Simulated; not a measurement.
# N8V2P2, r2SCAN: a self-consistent calculation at fixed positions

Program: an electronic-structure code (development build), plane waves with its own PAW datasets. The cell is a known structure type with other elements put in, then strained and with its atoms displaced. It was generated, and needn't be a real material.

## Input

Lengths are in Å, energies in eV and positions fractional. Keys for the starting density, mixing and convergence are left out.

```yaml
crystal:
  lattice:
    - [2.648809, 3.905326, 0.093681]
    - [2.602613, -3.874237, 0.010419]
    - [-0.125056, -0.067313, -6.437219]
  atoms:
    - { symbol: "N", position: [0.251378, 0.753581, 0.952588] }
    - { symbol: "N", position: [0.761706, 0.237479, 0.453614] }
    - { symbol: "N", position: [0.756494, 0.246867, 0.051463] }
    - { symbol: "N", position: [0.251364, 0.75467, 0.549806] }
    - { symbol: V, position: [0.996095, 0.004877, 0.005223] }
    - { symbol: V, position: [0.997159, 0.00141, 0.496649] }
    - { symbol: "N", position: [0.707943, 0.778971, 0.746706] }
    - { symbol: "N", position: [0.295566, 0.239796, 0.250803] }
    - { symbol: "N", position: [0.773904, 0.7083, 0.250635] }
    - { symbol: "N", position: [0.229334, 0.287478, 0.751916] }
    - { symbol: P, position: [0.34534, 0.651795, 0.751527] }
    - { symbol: P, position: [0.648159, 0.357453, 0.246884] }
kpoints:
  mp_grid: { grid: [4, 4, 3], shift: [0.5, 0.0, 0.5] }
magnetization:
  spin_polarized: false
scf:
  occupations: { method: fermi_dirac }
  lower_state_search: "off"
hamiltonian:
  pseudopotentials: { kind: paw }
  xc: r2scan
basis:
  ecutwfc: 500
```

## Result

- Free energy: -10426.6957 eV per cell, -868.8913 eV per atom (its zero depends on the PAW datasets)
- Energy extrapolated to zero smearing: -10426.5674 eV per cell
- Valence electrons: 76
- k-points at the start of the run: 24
- Spin: not polarised

Electrons near each atom are the smooth valence density's integral over a sphere (radii in Å: N 1.02, V 1.40, P 1.39). The spheres may overlap, only waves up to 11 Å⁻¹ are summed, and the values aren't ionic charges.

| Atom | Electrons |
|---|---|
| N 1 | 5.05 |
| N 2 | 5.02 |
| N 3 | 5.08 |
| N 4 | 5.10 |
| V 5 | 12.56 |
| V 6 | 12.72 |
| N 7 | 5.01 |
| N 8 | 5.09 |
| N 9 | 5.16 |
| N 10 | 5.03 |
| P 11 | 9.04 |
| P 12 | 8.94 |

Long-wave Fourier components of the smooth valence density, as its integral over the cell times exp(-iG·r), in electrons:

| h k l | d, Å | Re | Im |
|---|---|---|---|
| 0 0 1 | 6.432 | 0.00 | -0.65 |
| 1 0 0 | 4.373 | 16.1 | 0.32 |
| 0 1 0 | 4.328 | 16.2 | -0.34 |
| 1 -1 0 | 3.889 | 16.2 | 1.62 |
| 1 0 -1 | 3.693 | -8.80 | 0.50 |
| 0 1 -1 | 3.626 | 8.04 | -0.43 |
| 0 1 1 | 3.557 | -8.52 | -0.21 |
| 1 0 1 | 3.544 | 8.20 | -0.63 |
| 1 -1 -1 | 3.359 | 8.94 | 0.69 |
| 1 -1 1 | 3.298 | -9.00 | -0.86 |
| 0 0 2 | 3.216 | 10.6 | -0.53 |
| 1 0 -2 | 2.647 | 17.0 | 0.38 |
| 1 1 0 | 2.624 | 17.3 | 0.14 |
| 0 1 -2 | 2.607 | 17.1 | -0.15 |

This state isn't known to be the ground state.
